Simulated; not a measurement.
# B6Co3Y2, a composed functional: a self-consistent calculation at fixed positions

Program: an electronic-structure code (development build), plane waves with its own PAW datasets. The cell is a known structure type with other elements put in, then strained and with its atoms displaced. It was generated, and needn't be a real material.

## Input

Lengths are in Å, energies in eV and positions fractional. Keys for the starting density, mixing and convergence are left out.

```yaml
crystal:
  lattice:
    - [3.873319, 4.368951, -0.081679]
    - [3.840009, -4.339483, -0.027316]
    - [0.049126, 0.021676, -3.517029]
  atoms:
    - { symbol: B, position: [0.3783, 0.050464, 0.501915] }
    - { symbol: B, position: [0.602985, 0.90727, 0.469992] }
    - { symbol: B, position: [0.089137, 0.394182, 0.483068] }
    - { symbol: B, position: [0.926817, 0.621049, 0.50859] }
    - { symbol: Co, position: [0.01122, 0.997385, 0.502998] }
    - { symbol: B, position: [0.383143, 0.365951, 0.518772] }
    - { symbol: B, position: [0.604861, 0.621063, 0.485682] }
    - { symbol: Co, position: [0.234756, 0.213022, 0.981504] }
    - { symbol: Co, position: [0.778734, 0.790383, 0.012509] }
    - { symbol: "Y", position: [0.271405, 0.680727, 0.023437] }
    - { symbol: "Y", position: [0.747508, 0.254464, 0.987244] }
kpoints:
  mp_grid: { grid: [3, 3, 5], shift: [0.0, 0.0, 0.5] }
magnetization:
  spin_polarized: false
scf:
  occupations: { method: fermi_dirac, width: 0.1019 }
  lower_state_search: "off"
hamiltonian:
  pseudopotentials: { kind: paw }
  xc: { exchange: { rpbe: 0.85, pbe: 0.15 }, correlation: pbesol }
basis:
  ecutwfc: 420
```

## Result

- Free energy: -24077.8867 eV per cell, -2188.8988 eV per atom (its zero depends on the PAW datasets)
- Energy extrapolated to zero smearing: -24077.7757 eV per cell
- Valence electrons: 91
- k-points at the start of the run: 23
- Spin: not polarised

Electrons near each atom are the smooth valence density's integral over a sphere (radii in Å: B 1.15, Co 1.39, Y 1.40). The spheres may overlap, only waves up to 11 Å⁻¹ are summed, and the values aren't ionic charges.

| Atom | Electrons |
|---|---|
| B 1 | 3.18 |
| B 2 | 3.34 |
| B 3 | 3.22 |
| B 4 | 3.08 |
| Co 5 | 17.08 |
| B 6 | 3.29 |
| B 7 | 3.23 |
| Co 8 | 17.31 |
| Co 9 | 17.24 |
| Y 10 | 9.14 |
| Y 11 | 9.00 |

Long-wave Fourier components of the smooth valence density, as its integral over the cell times exp(-iG·r), in electrons:

| h k l | d, Å | Re | Im |
|---|---|---|---|
| 1 0 0 | 5.794 | 15.3 | -1.82 |
| 0 1 0 | 5.752 | 16.4 | 0.02 |
| 1 -1 0 | 4.354 | 30.9 | 1.70 |
| 1 1 0 | 3.855 | -5.84 | 2.27 |
| 0 0 1 | 3.516 | 15.6 | -0.03 |
| 1 0 1 | 3.045 | -6.55 | 1.66 |
| 0 1 1 | 3.017 | -3.56 | -0.66 |
| 0 1 -1 | 2.983 | -11.1 | -1.59 |
| 1 0 -1 | 2.967 | -9.54 | 0.80 |
| 2 0 0 | 2.897 | -19.0 | 1.39 |
| 0 2 0 | 2.876 | -15.7 | -2.24 |
| 1 -1 1 | 2.752 | 3.78 | 3.57 |
| 2 -1 0 | 2.723 | 13.5 | -3.12 |
| 1 -1 -1 | 2.719 | 1.58 | 1.50 |

This state isn't known to be the ground state.
